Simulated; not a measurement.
# Mg6Sb4, r2SCAN: a self-consistent calculation at fixed positions

Program: an electronic-structure code (development build), plane waves with its own PAW datasets. The cell is a slab in vacuum. It was generated, and needn't be a real material.

## Input

Lengths are in Å, energies in eV and positions fractional. Keys for the starting density, mixing and convergence are left out.

```yaml
crystal:
  lattice:
    - [4.486428, 0.0, 0.0]
    - [0.001087, 6.994432, 0.0]
    - [0.0, 0.0, 19.936525]
  atoms:
    - { symbol: Mg, position: [0.411836, 0.637731, 0.100184] }
    - { symbol: Mg, position: [0.942303, 0.618222, 0.294437] }
    - { symbol: Mg, position: [0.874897, 0.443057, 0.189565] }
    - { symbol: Mg, position: [0.420078, 0.354273, 0.361499] }
    - { symbol: Sb, position: [0.297816, 0.250974, 0.103681] }
    - { symbol: Sb, position: [0.951907, 0.248484, 0.296782] }
    - { symbol: Sb, position: [0.906219, 0.779683, 0.162006] }
    - { symbol: Sb, position: [0.41549, 0.760719, 0.361883] }
    - { symbol: Mg, position: [0.924884, 0.949873, 0.044379] }
    - { symbol: Mg, position: [0.447595, 0.960202, 0.212939] }
kpoints:
  mp_grid: { grid: [4, 3, 1], shift: [0.5, 0.0, 0.0] }
magnetization:
  spin_polarized: false
scf:
  occupations: { method: fermi_dirac }
  lower_state_search: "off"
hamiltonian:
  pseudopotentials: { kind: paw }
  xc: r2scan
basis:
  ecutwfc: 500
```

## Result

- Free energy: -37553.1208 eV per cell, -3755.3121 eV per atom (its zero depends on the PAW datasets)
- Energy extrapolated to zero smearing: -37553.0269 eV per cell
- Valence electrons: 120
- k-points at the start of the run: 6
- Spin: not polarised

Electrons near each atom are the smooth valence density's integral over a sphere (radii in Å: Mg 1.40, Sb 1.40). The spheres may overlap, only waves up to 11 Å⁻¹ are summed, and the values aren't ionic charges.

| Atom | Electrons |
|---|---|
| Mg 1 | 8.95 |
| Mg 2 | 9.18 |
| Mg 3 | 9.27 |
| Mg 4 | 8.91 |
| Sb 5 | 13.16 |
| Sb 6 | 13.37 |
| Sb 7 | 13.54 |
| Sb 8 | 13.12 |
| Mg 9 | 8.75 |
| Mg 10 | 8.80 |

Long-wave Fourier components of the smooth valence density, as its integral over the cell times exp(-iG·r), in electrons:

| h k l | d, Å | Re | Im |
|---|---|---|---|
| 0 0 1 | 19.936 | 20.0 | -91.4 |
| 0 0 2 | 9.968 | -30.9 | -15.0 |
| 0 1 0 | 6.994 | -5.88 | 7.50 |
| 0 0 3 | 6.646 | 7.24 | -15.0 |
| 0 1 1 | 6.600 | 13.1 | 9.93 |
| 0 1 -1 | 6.600 | 3.34 | -6.45 |
| 0 1 2 | 5.726 | 12.3 | -6.61 |
| 0 1 -2 | 5.726 | 5.21 | 7.34 |
| 0 0 4 | 4.984 | -26.6 | -19.6 |
| 0 1 3 | 4.818 | 2.61 | -6.77 |
| 0 1 -3 | 4.818 | -5.88 | -6.79 |
| 1 0 0 | 4.486 | 6.30 | -5.50 |
| 1 0 1 | 4.377 | 8.36 | -6.22 |
| 1 0 -1 | 4.377 | 10.8 | 7.44 |

This state isn't known to be the ground state.
